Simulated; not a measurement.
# Ga4Na, r2SCAN: a self-consistent calculation at fixed positions

Program: an electronic-structure code (development build), plane waves with its own PAW datasets. The cell matches entry 2106081 of the Crystallography Open Database, at 1.041 times its volume per atom.

## Input

Lengths are in Å, energies in eV and positions fractional. Keys for the starting density, mixing and convergence are left out.

```yaml
crystal:
  lattice:
    - [0.0, 4.279681, 0.0]
    - [4.279681, 0.0, 0.0]
    - [2.139841, 2.139841, -5.670097]
  atoms:
    - { symbol: Ga, position: [0.381, 0.381, 0.238] }
    - { symbol: Ga, position: [0.619, 0.619, 0.762] }
    - { symbol: Na, position: [0.0, 0.0, 0.0] }
    - { symbol: Ga, position: [0.75, 0.25, 0.5] }
    - { symbol: Ga, position: [0.25, 0.75, 0.5] }
kpoints:
  mp_grid: { grid: [5, 5, 3], shift: [0.5, 0.5, 0.5] }
magnetization:
  spin_polarized: false
scf:
  occupations: { method: cold, width: 0.2297 }
  lower_state_search: "off"
hamiltonian:
  pseudopotentials: { kind: paw }
  xc: r2scan
basis:
  ecutwfc: 500
```

## Result

- Free energy: -16650.4330 eV per cell, -3330.0866 eV per atom (its zero depends on the PAW datasets)
- Energy extrapolated to zero smearing: -16650.4339 eV per cell
- Valence electrons: 61
- k-points at the start of the run: 24
- Spin: not polarised

Electrons near each atom are the smooth valence density's integral over a sphere (radii in Å: Ga 1.40, Na 1.40). The spheres may overlap, only waves up to 11 Å⁻¹ are summed, and the values aren't ionic charges.

| Atom | Electrons |
|---|---|
| Ga 1 | 12.07 |
| Ga 2 | 12.07 |
| Na 3 | 8.15 |
| Ga 4 | 12.05 |
| Ga 5 | 12.05 |

Long-wave Fourier components of the smooth valence density, as its integral over the cell times exp(-iG·r), in electrons:

| h k l | d, Å | Re | Im |
|---|---|---|---|
| 0 0 1 | 5.670 | -13.3 | 0.00 |
| 0 1 0 | 4.004 | -7.96 | 0.00 |
| 0 1 1 | 4.004 | -7.97 | 0.00 |
| 1 0 0 | 4.004 | -7.96 | 0.00 |
| 1 0 1 | 4.004 | -7.97 | 0.00 |
| 1 1 1 | 3.026 | 6.59 | 0.00 |
| 1 -1 0 | 3.026 | 6.58 | 0.00 |
| 0 0 2 | 2.835 | 6.62 | 0.00 |
| 0 1 2 | 2.833 | 17.4 | 0.00 |
| 0 1 -1 | 2.833 | 17.4 | 0.00 |
| 1 0 2 | 2.833 | 17.4 | 0.00 |
| 1 0 -1 | 2.833 | 17.4 | 0.00 |
| 1 1 0 | 2.670 | 24.6 | 0.00 |
| 1 1 2 | 2.670 | 24.6 | 0.00 |

This state isn't known to be the ground state.
